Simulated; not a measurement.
# WC, r2SCAN: a self-consistent calculation at fixed positions

Program: an electronic-structure code (development build), plane waves with its own PAW datasets. The cell matches entry 2100654 of the Crystallography Open Database, at 1.023 times its volume per atom.

## Input

Lengths are in Å, energies in eV and positions fractional. Keys for the starting density, mixing and convergence are left out.

```yaml
crystal:
  lattice:
    - [2.92402918, 0.0, 0.0]
    - [-1.46201459, 2.53228767, 0.0]
    - [0.0, 0.0, 2.85580822]
  atoms:
    - { symbol: W, position: [0.0, 0.0, 0.0] }
    - { symbol: C, position: [0.6667, 0.3333, 0.5] }
kpoints:
  mp_grid: { grid: [7, 7, 6], shift: [0.0, 0.0, 0.0] }
magnetization:
  spin_polarized: false
scf:
  occupations: { method: fermi_dirac, width: 0.0801 }
  lower_state_search: "off"
hamiltonian:
  pseudopotentials: { kind: paw }
  xc: r2scan
basis:
  ecutwfc: 500
```

## Result

- Free energy: -10649.3123 eV per cell, -5324.6562 eV per atom (its zero depends on the PAW datasets)
- Energy extrapolated to zero smearing: -10649.3083 eV per cell
- Valence electrons: 18
- k-points at the start of the run: 64
- Spin: not polarised

Electrons near each atom are the smooth valence density's integral over a sphere (radii in Å: W 1.40, C 1.06). The spheres may overlap, only waves up to 11 Å⁻¹ are summed, and the values aren't ionic charges.

| Atom | Electrons |
|---|---|
| W 1 | 12.90 |
| C 2 | 4.07 |

Long-wave Fourier components of the smooth valence density, as its integral over the cell times exp(-iG·r), in electrons:

| h k l | d, Å | Re | Im |
|---|---|---|---|
| 0 0 1 | 2.856 | 4.66 | 0.00 |
| 1 0 0 | 2.532 | 4.89 | 1.64 |
| 0 1 0 | 2.532 | 4.89 | -1.64 |
| 1 -1 0 | 2.532 | 4.89 | -1.64 |
| 1 0 1 | 1.895 | 3.97 | -0.94 |
| 1 0 -1 | 1.895 | 3.97 | -0.94 |
| 0 1 1 | 1.895 | 3.97 | 0.94 |
| 0 1 -1 | 1.895 | 3.97 | 0.94 |
| 1 -1 1 | 1.895 | 3.97 | 0.94 |
| 1 -1 -1 | 1.895 | 3.97 | 0.94 |
| 1 1 0 | 1.462 | 2.10 | 0.00 |
| 1 -2 0 | 1.462 | 2.10 | 0.00 |
| 2 -1 0 | 1.462 | 2.10 | 0.00 |
| 0 0 2 | 1.428 | 1.91 | 0.00 |

This state isn't known to be the ground state.
